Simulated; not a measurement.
# Sn3Co3Er3, revPBE: a self-consistent calculation at fixed positions

Program: an electronic-structure code (development build), plane waves with its own PAW datasets. The cell is a known structure type with other elements put in, at an estimated volume. It was generated, and needn't be a real material.

## Input

Lengths are in Å, energies in eV and positions fractional. Keys for the starting density, mixing and convergence are left out.

```yaml
crystal:
  lattice:
    - [7.5039441, 0.0, 0.0]
    - [-3.75197205, 6.49860658, 0.0]
    - [0.0, 0.0, 3.70724563]
  atoms:
    - { symbol: Sn, position: [0.2642, 0.0, 0.5] }
    - { symbol: Sn, position: [0.7358, 0.7358, 0.5] }
    - { symbol: Sn, position: [0.0, 0.2642, 0.5] }
    - { symbol: Co, position: [0.6667, 0.3333, 0.5] }
    - { symbol: Co, position: [0.3333, 0.6667, 0.5] }
    - { symbol: Er, position: [0.59722, 0.0, 0.0] }
    - { symbol: Er, position: [0.40278, 0.40278, 0.0] }
    - { symbol: Er, position: [0.0, 0.59722, 0.0] }
    - { symbol: Co, position: [0.0, 0.0, 0.0] }
kpoints:
  mp_grid: { grid: [3, 3, 5], shift: [0.0, 0.0, 0.5] }
magnetization:
  spin_polarized: false
scf:
  occupations: { method: fermi_dirac }
  lower_state_search: "off"
hamiltonian:
  pseudopotentials: { kind: paw }
  xc: revpbe
basis:
  ecutwfc: 420
```

## Result

- Free energy: -69766.0418 eV per cell, -7751.7824 eV per atom (its zero depends on the PAW datasets)
- Energy extrapolated to zero smearing: -69765.1508 eV per cell
- Valence electrons: 159
- k-points at the start of the run: 12
- Spin: not polarised

Electrons near each atom are the smooth valence density's integral over a sphere (radii in Å: Sn 1.40, Co 1.39, Er 1.40). The spheres may overlap, only waves up to 11 Å⁻¹ are summed, and the values aren't ionic charges.

| Atom | Electrons |
|---|---|
| Sn 1 | 12.36 |
| Sn 2 | 12.36 |
| Sn 3 | 12.36 |
| Co 4 | 16.53 |
| Co 5 | 16.53 |
| Er 6 | 20.08 |
| Er 7 | 20.08 |
| Er 8 | 20.08 |
| Co 9 | 16.69 |

Long-wave Fourier components of the smooth valence density, as the integral over the cell of the density times exp(-iG·r), in electrons:

| h k l | d, Å | Re | Im |
|---|---|---|---|
| 0 1 0 | 6.499 | -2.57 | 0.00 |
| 1 0 0 | 6.499 | -2.57 | 0.00 |
| 1 -1 0 | 6.499 | -2.59 | 0.00 |
| 1 1 0 | 3.752 | 9.25 | 13.5 |
| 2 -1 0 | 3.752 | 9.25 | -13.5 |
| 1 -2 0 | 3.752 | 9.25 | 13.5 |
| 0 0 1 | 3.707 | 6.54 | 0.00 |
| 0 2 0 | 3.249 | 17.3 | 0.00 |
| 2 0 0 | 3.249 | 17.3 | 0.00 |
| 2 -2 0 | 3.249 | 17.3 | 0.00 |
| 0 1 1 | 3.220 | 9.42 | 0.00 |
| 0 1 -1 | 3.220 | 9.42 | 0.00 |
| 1 0 1 | 3.220 | 9.42 | 0.00 |
| 1 0 -1 | 3.220 | 9.42 | 0.00 |

This state isn't known to be the ground state. Spin polarisation was switched off, and a magnetic state may lie much lower.
